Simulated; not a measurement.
# Cs2Os2Cu2S6, RPBE: a self-consistent calculation at fixed positions

Program: an electronic-structure code (development build), plane waves with its own PAW datasets. The cell is a known structure type with other elements put in, at an estimated volume. It was generated, and needn't be a real material.

## Input

Lengths are in Å, energies in eV and positions fractional. Keys for the starting density, mixing and convergence are left out.

```yaml
crystal:
  lattice:
    - [3.74337036, 0.0, 0.0]
    - [1.87168518, -7.59655811, 0.0]
    - [0.0, 0.0, -9.79721564]
  atoms:
    - { symbol: Cs, position: [0.74457, 0.51086, 0.75] }
    - { symbol: Cs, position: [0.25543, 0.48914, 0.25] }
    - { symbol: Os, position: [0.0, 0.0, 0.0] }
    - { symbol: Os, position: [0.0, 0.0, 0.5] }
    - { symbol: Cu, position: [0.46521, 0.06958, 0.75] }
    - { symbol: Cu, position: [0.53479, 0.93042, 0.25] }
    - { symbol: S, position: [0.38538, 0.22924, 0.9511] }
    - { symbol: S, position: [0.61462, 0.77076, 0.4511] }
    - { symbol: S, position: [0.61462, 0.77076, 0.0489] }
    - { symbol: S, position: [0.38538, 0.22924, 0.5489] }
    - { symbol: S, position: [0.05833, 0.88334, 0.75] }
    - { symbol: S, position: [0.94167, 0.11666, 0.25] }
kpoints:
  mp_grid: { grid: [5, 3, 2], shift: [0.5, 0.0, 0.5] }
magnetization:
  spin_polarized: false
scf:
  occupations: { method: gaussian, width: 0.1073 }
  lower_state_search: "off"
hamiltonian:
  pseudopotentials: { kind: paw }
  xc: rpbe
basis:
  ecutwfc: 420
```

## Result

- Free energy: -52852.7211 eV per cell, -4404.3934 eV per atom (its zero depends on the PAW datasets)
- Energy extrapolated to zero smearing: -52852.6777 eV per cell
- Valence electrons: 124
- k-points at the start of the run: 8
- Spin: not polarised

Electrons near each atom are the smooth valence density's integral over a sphere (radii in Å: Cs 1.40, Os 1.40, Cu 1.40, S 1.32). The spheres may overlap, only waves up to 11 Å⁻¹ are summed, and the values aren't ionic charges.

| Atom | Electrons |
|---|---|
| Cs 1 | 6.72 |
| Cs 2 | 6.72 |
| Os 3 | 14.47 |
| Os 4 | 14.47 |
| Cu 5 | 18.70 |
| Cu 6 | 18.70 |
| S 7 | 5.30 |
| S 8 | 5.30 |
| S 9 | 5.30 |
| S 10 | 5.30 |
| S 11 | 5.35 |
| S 12 | 5.35 |

Long-wave Fourier components of the smooth valence density, as its integral over the cell times exp(-iG·r), in electrons:

| h k l | d, Å | Re | Im |
|---|---|---|---|
| 0 1 0 | 7.597 | 57.7 | 0.00 |
| 0 1 1 | 6.003 | 13.3 | 0.00 |
| 0 1 -1 | 6.003 | -13.3 | 0.00 |
| 0 0 2 | 4.899 | -14.3 | 0.00 |
| 0 1 2 | 4.117 | -0.77 | 0.00 |
| 0 1 -2 | 4.117 | -0.77 | 0.00 |
| 0 2 0 | 3.798 | 37.5 | 0.00 |
| 1 0 0 | 3.635 | -13.5 | 0.00 |
| 1 1 0 | 3.635 | -13.5 | 0.00 |
| 0 2 1 | 3.541 | 19.3 | 0.00 |
| 0 2 -1 | 3.541 | -19.3 | 0.00 |
| 1 0 1 | 3.408 | 3.94 | 0.00 |
| 1 0 -1 | 3.408 | -3.94 | 0.00 |
| 1 1 1 | 3.408 | -3.94 | 0.00 |

This state isn't known to be the ground state.
